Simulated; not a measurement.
# H2Al2Sr, r2SCAN: a self-consistent calculation at fixed positions

Program: an electronic-structure code (development build), plane waves with its own PAW datasets. The cell is disordered. It was generated, and needn't be a real material.

## Input

Lengths are in Å, energies in eV and positions fractional. Keys for the starting density, mixing and convergence are left out.

```yaml
crystal:
  lattice:
    - [3.843171, -0.215682, 0.361773]
    - [-1.039032, 4.629987, 0.560813]
    - [-0.011574, 0.327187, 4.837083]
  atoms:
    - { symbol: H, position: [0.926688, 0.181656, 0.497416] }
    - { symbol: H, position: [0.119743, 0.724706, 0.188106] }
    - { symbol: Al, position: [0.804765, 0.757367, 0.716217] }
    - { symbol: Al, position: [0.428514, 0.980792, 0.417851] }
    - { symbol: Sr, position: [0.103184, 0.282017, 0.97035] }
kpoints:
  mp_grid: { grid: [5, 4, 4], shift: [0.0, 0.0, 0.5] }
magnetization:
  spin_polarized: false
scf:
  occupations: { method: cold, width: 0.0469 }
  lower_state_search: "off"
hamiltonian:
  pseudopotentials: { kind: paw }
  xc: r2scan
basis:
  ecutwfc: 500
```

## Result

- Free energy: -4665.4699 eV per cell, -933.0940 eV per atom (its zero depends on the PAW datasets)
- Energy extrapolated to zero smearing: -4665.4698 eV per cell
- Valence electrons: 18
- k-points at the start of the run: 40
- Spin: not polarised

Electrons near each atom are the smooth valence density's integral over a sphere (radii in Å: H 0.66, Al 1.40, Sr 1.40). The spheres may overlap, only waves up to 11 Å⁻¹ are summed, and the values aren't ionic charges.

| Atom | Electrons |
|---|---|
| H 1 | 0.62 |
| H 2 | 0.59 |
| Al 3 | 2.10 |
| Al 4 | 2.12 |
| Sr 5 | 8.18 |

Long-wave Fourier components of the smooth valence density, as its integral over the cell times exp(-iG·r), in electrons:

| h k l | d, Å | Re | Im |
|---|---|---|---|
| 0 0 1 | 4.718 | 4.66 | 1.16 |
| 0 1 0 | 4.508 | 0.33 | -4.84 |
| 1 0 0 | 3.696 | 5.20 | -3.19 |
| 0 1 1 | 3.675 | -1.55 | -5.37 |
| 1 -1 0 | 3.358 | 1.56 | 4.44 |
| 1 0 1 | 3.133 | 3.27 | -2.58 |
| 0 1 -1 | 2.959 | -2.53 | -3.43 |
| 1 -1 -1 | 2.776 | 2.84 | 1.69 |
| 1 0 -1 | 2.728 | 3.18 | -3.22 |
| 1 -1 1 | 2.697 | 0.57 | 3.90 |
| 1 1 0 | 2.531 | -2.10 | -2.39 |
| 1 1 1 | 2.464 | -1.95 | -2.48 |
| 0 0 2 | 2.359 | 3.15 | 0.73 |
| 0 1 2 | 2.302 | 1.32 | -4.05 |

This state isn't known to be the ground state.
